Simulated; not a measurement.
# O8W2Na4, r2SCAN: a self-consistent calculation at fixed positions

Program: an electronic-structure code (development build), plane waves with its own PAW datasets. The cell matches entry 2240656 of the Crystallography Open Database, at 0.981 times its volume per atom.

## Input

Lengths are in Å, energies in eV and positions fractional. Keys for the starting density, mixing and convergence are left out.

```yaml
crystal:
  lattice:
    - [0.0, 4.535892, 4.535892]
    - [4.535892, 0.0, 4.535892]
    - [4.535892, 4.535892, 0.0]
  atoms:
    - { symbol: O, position: [0.26225, 0.26225, 0.26225] }
    - { symbol: O, position: [0.28674, 0.73775, 0.73775] }
    - { symbol: O, position: [0.26225, 0.26225, 0.71326] }
    - { symbol: O, position: [0.73775, 0.28674, 0.73775] }
    - { symbol: O, position: [0.71326, 0.26225, 0.26225] }
    - { symbol: O, position: [0.73775, 0.73775, 0.73775] }
    - { symbol: O, position: [0.26225, 0.71326, 0.26225] }
    - { symbol: O, position: [0.73775, 0.73775, 0.28674] }
    - { symbol: W, position: [0.375, 0.375, 0.375] }
    - { symbol: W, position: [0.625, 0.625, 0.625] }
    - { symbol: Na, position: [0.0, 0.0, 0.0] }
    - { symbol: Na, position: [0.5, 0.0, 0.0] }
    - { symbol: Na, position: [0.0, 0.0, 0.5] }
    - { symbol: Na, position: [0.0, 0.5, 0.0] }
kpoints:
  mp_grid: { grid: [4, 4, 4], shift: [0.0, 0.0, 0.0] }
magnetization:
  spin_polarized: false
scf:
  occupations: { method: fermi_dirac, width: 0.0166 }
  lower_state_search: "off"
hamiltonian:
  pseudopotentials: { kind: paw }
  xc: r2scan
basis:
  ecutwfc: 500
```

## Result

- Free energy: -31309.6362 eV per cell, -2236.4026 eV per atom (its zero depends on the PAW datasets)
- Energy extrapolated to zero smearing: -31309.6362 eV per cell
- Valence electrons: 112
- k-points at the start of the run: 8
- Spin: not polarised

Electrons near each atom are the smooth valence density's integral over a sphere (radii in Å: O 0.95, W 1.40, Na 1.40). The spheres may overlap, only waves up to 11 Å⁻¹ are summed, and the values aren't ionic charges.

| Atom | Electrons |
|---|---|
| O 1 | 5.81 |
| O 2 | 5.81 |
| O 3 | 5.81 |
| O 4 | 5.81 |
| O 5 | 5.81 |
| O 6 | 5.81 |
| O 7 | 5.81 |
| O 8 | 5.81 |
| W 9 | 14.17 |
| W 10 | 14.17 |
| Na 11 | 8.40 |
| Na 12 | 8.40 |
| Na 13 | 8.40 |
| Na 14 | 8.40 |

Long-wave Fourier components of the smooth valence density, as its integral over the cell times exp(-iG·r), in electrons:

| h k l | d, Å | Re | Im |
|---|---|---|---|
| 0 1 0 | 5.238 | -4.52 | 0.00 |
| 1 0 0 | 5.238 | -4.52 | 0.00 |
| 1 1 1 | 5.238 | 4.52 | 0.00 |
| 0 0 1 | 5.238 | -4.52 | 0.00 |
| 1 2 1 | 3.207 | -16.0 | 0.00 |
| 1 -1 0 | 3.207 | 16.0 | 0.00 |
| 2 1 1 | 3.207 | -16.0 | 0.00 |
| 0 1 -1 | 3.207 | 16.0 | 0.00 |
| 1 0 -1 | 3.207 | 16.0 | 0.00 |
| 1 1 2 | 3.207 | -16.0 | 0.00 |
| 0 2 1 | 2.735 | 23.4 | 0.00 |
| 2 0 1 | 2.735 | 23.4 | 0.00 |
| 1 2 0 | 2.735 | 23.4 | 0.00 |
| 1 2 2 | 2.735 | 23.4 | 0.00 |

This state isn't known to be the ground state.
